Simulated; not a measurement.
# Ce4Co2Si5, PBE: a self-consistent calculation at fixed positions

Program: an electronic-structure code (development build), plane waves with its own PAW datasets. The cell is a crystal's, with a point defect. It was generated, and needn't be a real material.

## Input

Lengths are in Å, energies in eV and positions fractional. Keys for the starting density, mixing and convergence are left out.

```yaml
crystal:
  lattice:
    - [8.244293, 0.137462, 0.17649]
    - [-4.003101, 6.730931, -0.101417]
    - [0.091403, -0.007877, 4.076904]
  atoms:
    - { symbol: Ce, position: [0.006243, 0.017194, 0.036968] }
    - { symbol: Ce, position: [0.457979, 0.988382, 0.083995] }
    - { symbol: Ce, position: [0.503555, 0.524669, 0.950197] }
    - { symbol: Ce, position: [0.005423, 0.489702, 0.041978] }
    - { symbol: Co, position: [0.333302, 0.675396, 0.439889] }
    - { symbol: Co, position: [0.658072, 0.334057, 0.495947] }
    - { symbol: Si, position: [0.173073, 0.351372, 0.520509] }
    - { symbol: Si, position: [0.849122, 0.200876, 0.510018] }
    - { symbol: Si, position: [0.658023, 0.830732, 0.53063] }
    - { symbol: Si, position: [0.825148, 0.666735, 0.53993] }
    - { symbol: Si, position: [0.190988, 0.830325, 0.526526] }
kpoints:
  mp_grid: { grid: [3, 3, 5], shift: [0.5, 0.0, 0.5] }
magnetization:
  spin_polarized: false
scf:
  occupations: { method: fermi_dirac }
  lower_state_search: "off"
hamiltonian:
  pseudopotentials: { kind: paw }
  xc: pbe
basis:
  ecutwfc: 420
```

## Result

- Free energy: -39738.3204 eV per cell, -3612.5746 eV per atom (its zero depends on the PAW datasets)
- Energy extrapolated to zero smearing: -39738.0130 eV per cell
- Valence electrons: 102
- k-points at the start of the run: 23
- Spin: not polarised

Electrons near each atom are the smooth valence density's integral over a sphere (radii in Å: Ce 1.40, Co 1.39, Si 1.40). The spheres may overlap, only waves up to 11 Å⁻¹ are summed, and the values aren't ionic charges.

| Atom | Electrons |
|---|---|
| Ce 1 | 9.33 |
| Ce 2 | 9.46 |
| Ce 3 | 9.42 |
| Ce 4 | 9.43 |
| Co 5 | 17.25 |
| Co 6 | 16.69 |
| Si 7 | 3.63 |
| Si 8 | 3.65 |
| Si 9 | 3.59 |
| Si 10 | 3.58 |
| Si 11 | 3.74 |

Long-wave Fourier components of the smooth valence density, as its integral over the cell times exp(-iG·r), in electrons:

| h k l | d, Å | Re | Im |
|---|---|---|---|
| 1 0 0 | 7.153 | -12.1 | -1.22 |
| 1 -1 0 | 6.938 | -15.2 | 3.37 |
| 0 1 0 | 6.797 | -14.7 | 3.76 |
| 2 -1 0 | 4.117 | 26.1 | 6.69 |
| 0 0 1 | 4.074 | -12.0 | -8.82 |
| 1 1 0 | 4.029 | 26.7 | -5.77 |
| 1 -2 0 | 3.913 | 22.6 | -0.87 |
| 1 0 1 | 3.595 | 7.33 | -2.00 |
| 2 0 0 | 3.576 | 5.94 | 0.05 |
| 1 -1 1 | 3.575 | 16.7 | 8.96 |
| 0 1 -1 | 3.502 | 8.50 | 1.67 |
| 1 0 -1 | 3.487 | 17.8 | -4.03 |
| 0 1 1 | 3.487 | 15.1 | -2.52 |
| 2 -2 0 | 3.469 | 5.27 | 2.97 |

This state isn't known to be the ground state.
